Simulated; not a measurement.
# O4C4H2Li2, a composed functional: a self-consistent calculation at fixed positions

Program: an electronic-structure code (development build), plane waves with its own PAW datasets. The cell matches entry 7115847 of the Crystallography Open Database, at 1.007 times its volume per atom.

## Input

Lengths are in Å, energies in eV and positions fractional. Keys for the starting density, mixing and convergence are left out.

```yaml
crystal:
  lattice:
    - [3.34670305, 0.0, 0.0]
    - [0.96981425, 4.84466136, 0.0]
    - [0.44175037, 1.65892919, 7.29100588]
  atoms:
    - { symbol: O, position: [0.89721, 0.81525, 0.71909] }
    - { symbol: O, position: [0.10279, 0.18475, 0.28091] }
    - { symbol: O, position: [0.59625, 0.27147, 0.64509] }
    - { symbol: O, position: [0.40375, 0.72853, 0.35491] }
    - { symbol: C, position: [0.7996, 0.06094, 0.75257] }
    - { symbol: C, position: [0.2004, 0.93906, 0.24743] }
    - { symbol: C, position: [0.9194, 0.10644, 0.93227] }
    - { symbol: C, position: [0.0806, 0.89356, 0.06773] }
    - { symbol: H, position: [0.867, 0.297, 0.9457] }
    - { symbol: H, position: [0.133, 0.703, 0.0543] }
    - { symbol: Li, position: [0.4499, 0.6788, 0.6228] }
    - { symbol: Li, position: [0.5501, 0.3212, 0.3772] }
kpoints:
  mp_grid: { grid: [6, 4, 3], shift: [0.5, 0.5, 0.0] }
magnetization:
  spin_polarized: false
scf:
  occupations: { method: fermi_dirac, width: 0.0648 }
  lower_state_search: "off"
hamiltonian:
  pseudopotentials: { kind: paw }
  xc: { exchange: rpbe, correlation: lda }
basis:
  ecutwfc: 420
```

## Result

- Free energy: -3789.9138 eV per cell, -315.8261 eV per atom (its zero depends on the PAW datasets)
- Energy extrapolated to zero smearing: -3789.9138 eV per cell
- Valence electrons: 48
- k-points at the start of the run: 36
- Spin: not polarised

Electrons near each atom are the smooth valence density's integral over a sphere (radii in Å: O 0.95, C 1.06, H 0.66, Li 1.40). The spheres may overlap, only waves up to 11 Å⁻¹ are summed, and the values aren't ionic charges.

| Atom | Electrons |
|---|---|
| O 1 | 6.01 |
| O 2 | 6.01 |
| O 3 | 6.01 |
| O 4 | 6.01 |
| C 5 | 5.57 |
| C 6 | 5.57 |
| C 7 | 4.82 |
| C 8 | 4.82 |
| H 9 | 1.09 |
| H 10 | 1.09 |
| Li 11 | 3.43 |
| Li 12 | 3.43 |

Long-wave Fourier components of the smooth valence density, as its integral over the cell times exp(-iG·r), in electrons:

| h k l | d, Å | Re | Im |
|---|---|---|---|
| 0 0 1 | 7.291 | -4.62 | 0.00 |
| 0 1 0 | 4.724 | 10.9 | 0.00 |
| 0 1 1 | 4.439 | 5.76 | 0.00 |
| 0 0 2 | 3.646 | -11.7 | 0.00 |
| 0 1 -1 | 3.615 | 5.07 | 0.00 |
| 1 0 0 | 3.281 | 3.00 | 0.00 |
| 0 1 2 | 3.257 | -3.89 | 0.00 |
| 1 0 1 | 3.009 | -3.40 | 0.00 |
| 1 0 -1 | 2.976 | 24.2 | 0.00 |
| 1 1 0 | 2.969 | 14.6 | 0.00 |
| 1 1 1 | 2.910 | -14.4 | 0.00 |
| 0 1 -2 | 2.619 | -4.88 | 0.00 |
| 1 1 -1 | 2.614 | 12.6 | 0.00 |
| 1 1 2 | 2.497 | 8.28 | 0.00 |

This state isn't known to be the ground state.
